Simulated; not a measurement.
# BiSb, a composed functional: a self-consistent calculation at fixed positions

Program: an electronic-structure code (development build), plane waves with its own PAW datasets. The cell is a known structure type with other elements put in, then strained and with its atoms displaced. It was generated, and needn't be a real material.

## Input

Lengths are in Å, energies in eV and positions fractional. Keys for the starting density, mixing and convergence are left out.

```yaml
crystal:
  lattice:
    - [3.823008, 0.003128, 0.003979]
    - [0.003128, 3.836473, -0.012096]
    - [0.003979, -0.012096, 3.836175]
  atoms:
    - { symbol: Bi, position: [0.018604, 0.084226, 0.886574] }
    - { symbol: Sb, position: [0.473008, 0.542552, 0.437757] }
kpoints:
  mp_grid: { grid: [5, 5, 5], shift: [0.5, 0.5, 0.5] }
magnetization:
  spin_polarized: false
scf:
  occupations: { method: gaussian, width: 0.1872 }
  lower_state_search: "off"
hamiltonian:
  pseudopotentials: { kind: paw }
  xc: { exchange: { pbe: 0.23, b88: 0.77 }, correlation: pbe }
basis:
  ecutwfc: 420
```

## Result

- Free energy: -18930.8177 eV per cell, -9465.4089 eV per atom (its zero depends on the PAW datasets)
- Energy extrapolated to zero smearing: -18930.8095 eV per cell
- Valence electrons: 30
- k-points at the start of the run: 63
- Spin: not polarised

Electrons near each atom are the smooth valence density's integral over a sphere (radii in Å: Bi 1.40, Sb 1.40). The spheres may overlap, only waves up to 11 Å⁻¹ are summed, and the values aren't ionic charges.

| Atom | Electrons |
|---|---|
| Bi 1 | 12.77 |
| Sb 2 | 13.02 |

Long-wave Fourier components of the smooth valence density, as its integral over the cell times exp(-iG·r), in electrons:

| h k l | d, Å | Re | Im |
|---|---|---|---|
| 0 1 0 | 3.836 | -1.72 | -2.19 |
| 0 0 1 | 3.836 | -2.34 | 2.42 |
| 1 0 0 | 3.823 | -0.66 | -2.95 |
| 0 1 -1 | 2.721 | 8.68 | -11.6 |
| 1 0 1 | 2.711 | 12.6 | 8.22 |
| 1 1 0 | 2.710 | 13.6 | -4.99 |
| 1 -1 0 | 2.706 | 13.7 | 6.21 |
| 1 0 -1 | 2.705 | 12.6 | -6.91 |
| 0 1 1 | 2.704 | 14.9 | 2.27 |
| 1 -1 1 | 2.217 | -2.17 | -0.12 |
| 1 1 -1 | 2.217 | -4.64 | -2.01 |
| 1 1 1 | 2.210 | -1.07 | -1.54 |
| 1 -1 -1 | 2.205 | -1.56 | -1.82 |
| 0 2 0 | 1.918 | 6.73 | -6.31 |

This state isn't known to be the ground state.
